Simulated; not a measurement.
# Sb2Bi4, ωPBEh: a self-consistent calculation at fixed positions

Program: an electronic-structure code (development build), plane waves with its own PAW datasets. The cell is a known structure type with other elements put in, at an estimated volume. It was generated, and needn't be a real material.

## Input

Lengths are in Å, energies in eV and positions fractional. Keys for the starting density, mixing and convergence are left out.

```yaml
crystal:
  lattice:
    - [-3.361923, 3.361923, 2.875884]
    - [3.361923, -3.361923, 2.875884]
    - [3.361923, 3.361923, -2.875884]
  atoms:
    - { symbol: Sb, position: [0.25, 0.25, 0.0] }
    - { symbol: Sb, position: [0.75, 0.75, 0.0] }
    - { symbol: Bi, position: [0.6529, 0.1529, 0.8058] }
    - { symbol: Bi, position: [0.1529, 0.3471, 0.5] }
    - { symbol: Bi, position: [0.3471, 0.8471, 0.1942] }
    - { symbol: Bi, position: [0.8471, 0.6529, 0.5] }
kpoints:
  mp_grid: { grid: [3, 3, 2], shift: [0, 0, 0] }
magnetization:
  spin_polarized: false
scf:
  occupations: { method: fermi_dirac }
hamiltonian:
  pseudopotentials: { kind: paw }
  xc: wpbeh
basis:
  ecutwfc: 420
```

## Result

The hybrid ran on the mesh above. Its free energy and density were then corrected to a 4×4×4 mesh, by adding the change that a PBE run showed between the two meshes.

- Free energy: -62514.4259 eV per cell, -10419.0710 eV per atom (its zero depends on the PAW datasets)
- Valence electrons: 90
- k-points at the start of the run: 8
- Spin: not polarised

Electrons near each atom are the smooth valence density's integral over a sphere (radii in Å: Sb 1.40, Bi 1.40). The spheres may overlap, only waves up to 11 Å⁻¹ are summed, and the values aren't ionic charges.

| Atom | Electrons |
|---|---|
| Sb 1 | 13.46 |
| Sb 2 | 13.46 |
| Bi 3 | 13.05 |
| Bi 4 | 13.05 |
| Bi 5 | 13.05 |
| Bi 6 | 13.05 |

Long-wave Fourier components of the smooth valence density, as its integral over the cell times exp(-iG·r), in electrons:

| h k l | d, Å | Re | Im |
|---|---|---|---|
| 0 0 1 | 4.755 | 8.74 | 0.00 |
| 1 -1 0 | 4.755 | 8.76 | 0.00 |
| 1 -1 1 | 3.362 | 7.23 | 0.00 |
| 1 -1 -1 | 3.362 | 7.23 | 0.00 |
| 1 1 -1 | 2.876 | 13.0 | 0.00 |
| 1 0 -2 | 2.665 | 21.1 | 0.00 |
| 2 -1 0 | 2.665 | 21.1 | 0.00 |
| 2 -1 -1 | 2.665 | -21.1 | 0.00 |
| 0 1 1 | 2.665 | 21.1 | 0.00 |
| 0 1 -2 | 2.665 | -21.1 | 0.00 |
| 1 0 1 | 2.665 | -21.1 | 0.00 |
| 1 -2 0 | 2.665 | -21.1 | 0.00 |
| 1 -2 1 | 2.665 | 21.1 | 0.00 |
| 2 0 -1 | 2.461 | -22.9 | 0.00 |

This state isn't known to be the ground state.
